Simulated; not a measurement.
# As6Sn2, a composed functional: a self-consistent calculation at fixed positions

Program: an electronic-structure code (development build), plane waves with its own PAW datasets. The cell is a known structure type with other elements put in, at an estimated volume. It was generated, and needn't be a real material.

## Input

Lengths are in Å, energies in eV and positions fractional. Keys for the starting density, mixing and convergence are left out.

```yaml
crystal:
  lattice:
    - [6.008628, 0.0, 0.0]
    - [0.0, 4.863054, 0.0]
    - [0.0, 0.0, 5.295462]
  atoms:
    - { symbol: As, position: [0.0, 0.5, 0.67] }
    - { symbol: As, position: [0.5, 0.0, 0.33] }
    - { symbol: Sn, position: [0.0, 0.0, 0.33] }
    - { symbol: Sn, position: [0.5, 0.5, 0.67] }
    - { symbol: As, position: [0.25, 0.0, 0.833] }
    - { symbol: As, position: [0.75, 0.0, 0.833] }
    - { symbol: As, position: [0.75, 0.5, 0.167] }
    - { symbol: As, position: [0.25, 0.5, 0.167] }
kpoints:
  mp_grid: { grid: [3, 4, 4], shift: [0.0, 0.0, 0.0] }
magnetization:
  spin_polarized: false
scf:
  occupations: { method: fermi_dirac }
  lower_state_search: "off"
hamiltonian:
  pseudopotentials: { kind: paw }
  xc: { exchange: r2scan, correlation: pbe }
basis:
  ecutwfc: 500
```

## Result

- Free energy: -41255.4424 eV per cell, -5156.9303 eV per atom (its zero depends on the PAW datasets)
- Energy extrapolated to zero smearing: -41255.3774 eV per cell
- Valence electrons: 118
- k-points at the start of the run: 18
- Spin: not polarised

Electrons near each atom are the smooth valence density's integral over a sphere (radii in Å: As 1.40, Sn 1.40). The spheres may overlap, only waves up to 11 Å⁻¹ are summed, and the values aren't ionic charges.

| Atom | Electrons |
|---|---|
| As 1 | 13.88 |
| As 2 | 13.88 |
| Sn 3 | 12.14 |
| Sn 4 | 12.14 |
| As 5 | 13.88 |
| As 6 | 13.88 |
| As 7 | 13.88 |
| As 8 | 13.88 |

Long-wave Fourier components of the smooth valence density, as its integral over the cell times exp(-iG·r), in electrons:

| h k l | d, Å | Re | Im |
|---|---|---|---|
| 0 0 1 | 5.295 | 2.33 | 0.00 |
| 1 0 1 | 3.973 | 0.00 | 3.08 |
| 1 0 -1 | 3.973 | 0.00 | -3.08 |
| 1 1 0 | 3.780 | -3.61 | 0.00 |
| 1 -1 0 | 3.780 | -3.61 | 0.00 |
| 0 1 1 | 3.582 | 0.00 | 2.77 |
| 0 1 -1 | 3.582 | 0.00 | -2.77 |
| 1 1 1 | 3.077 | 1.85 | 0.00 |
| 1 1 -1 | 3.077 | 1.85 | 0.00 |
| 1 -1 1 | 3.077 | 1.85 | 0.00 |
| 1 -1 -1 | 3.077 | 1.85 | 0.00 |
| 2 0 0 | 3.004 | -3.90 | 0.00 |
| 0 0 2 | 2.648 | -35.9 | 0.00 |
| 2 0 1 | 2.613 | -33.6 | 0.00 |

This state isn't known to be the ground state.
